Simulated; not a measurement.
# La4Cu4Si4, r2SCAN: a self-consistent calculation at fixed positions

Program: an electronic-structure code (development build), plane waves with its own PAW datasets. The cell is strained, with displaced atoms. It was generated, and needn't be a real material.

## Input

Lengths are in Å, energies in eV and positions fractional. Keys for the starting density, mixing and convergence are left out.

```yaml
crystal:
  lattice:
    - [6.595505, 3.759219, -0.239419]
    - [-2.185106, 3.736016, 0.018306]
    - [4.143941, -0.090225, 7.936262]
  atoms:
    - { symbol: La, position: [0.970793, 0.017975, 0.023167] }
    - { symbol: La, position: [0.534116, 0.531727, 0.970495] }
    - { symbol: La, position: [0.276847, 0.785275, 0.494441] }
    - { symbol: La, position: [0.735664, 0.284375, 0.504459] }
    - { symbol: Cu, position: [0.053048, 0.632764, 0.232458] }
    - { symbol: Cu, position: [0.531757, 0.073718, 0.242549] }
    - { symbol: Cu, position: [0.46556, 0.941554, 0.767011] }
    - { symbol: Cu, position: [0.99553, 0.365328, 0.737236] }
    - { symbol: Si, position: [0.284023, 0.388759, 0.735241] }
    - { symbol: Si, position: [0.816685, 0.898166, 0.735991] }
    - { symbol: Si, position: [0.169976, 0.185492, 0.267635] }
    - { symbol: Si, position: [0.726183, 0.586724, 0.224723] }
kpoints:
  mp_grid: { grid: [3, 4, 3], shift: [0.0, 0.5, 0.0] }
magnetization:
  spin_polarized: false
scf:
  occupations: { method: fermi_dirac }
  lower_state_search: "off"
hamiltonian:
  pseudopotentials: { kind: paw }
  xc: r2scan
basis:
  ecutwfc: 500
```

## Result

- Free energy: -54146.1617 eV per cell, -4512.1801 eV per atom (its zero depends on the PAW datasets)
- Energy extrapolated to zero smearing: -54146.1061 eV per cell
- Valence electrons: 136
- k-points at the start of the run: 18
- Spin: not polarised

Electrons near each atom are the smooth valence density's integral over a sphere (radii in Å: La 1.40, Cu 1.40, Si 1.40). The spheres may overlap, only waves up to 11 Å⁻¹ are summed, and the values aren't ionic charges.

| Atom | Electrons |
|---|---|
| La 1 | 8.24 |
| La 2 | 8.15 |
| La 3 | 8.19 |
| La 4 | 8.15 |
| Cu 5 | 18.68 |
| Cu 6 | 18.54 |
| Cu 7 | 18.55 |
| Cu 8 | 18.75 |
| Si 9 | 3.46 |
| Si 10 | 3.36 |
| Si 11 | 3.34 |
| Si 12 | 3.44 |

Long-wave Fourier components of the smooth valence density, as the integral over the cell of the density times exp(-iG·r), in electrons:

| h k l | d, Å | Re | Im |
|---|---|---|---|
| 0 0 1 | 8.053 | 2.64 | 0.31 |
| 1 0 0 | 7.034 | -0.67 | -1.93 |
| 1 0 1 | 6.694 | 0.73 | 1.19 |
| 1 0 -1 | 4.520 | -1.39 | 3.82 |
| 1 0 2 | 4.254 | -0.52 | -4.38 |
| 0 1 0 | 4.188 | 7.28 | -2.07 |
| 0 1 -1 | 4.171 | -8.76 | 3.90 |
| 0 0 2 | 4.026 | -48.8 | -4.69 |
| 2 0 1 | 3.790 | -3.84 | 1.14 |
| 1 -1 1 | 3.776 | -10.7 | 4.48 |
| 1 1 0 | 3.741 | -24.4 | -0.89 |
| 2 0 0 | 3.517 | 50.7 | -7.73 |
| 1 -1 0 | 3.471 | -49.1 | 2.49 |
| 1 1 -1 | 3.425 | -40.3 | 6.46 |

This state isn't known to be the ground state.
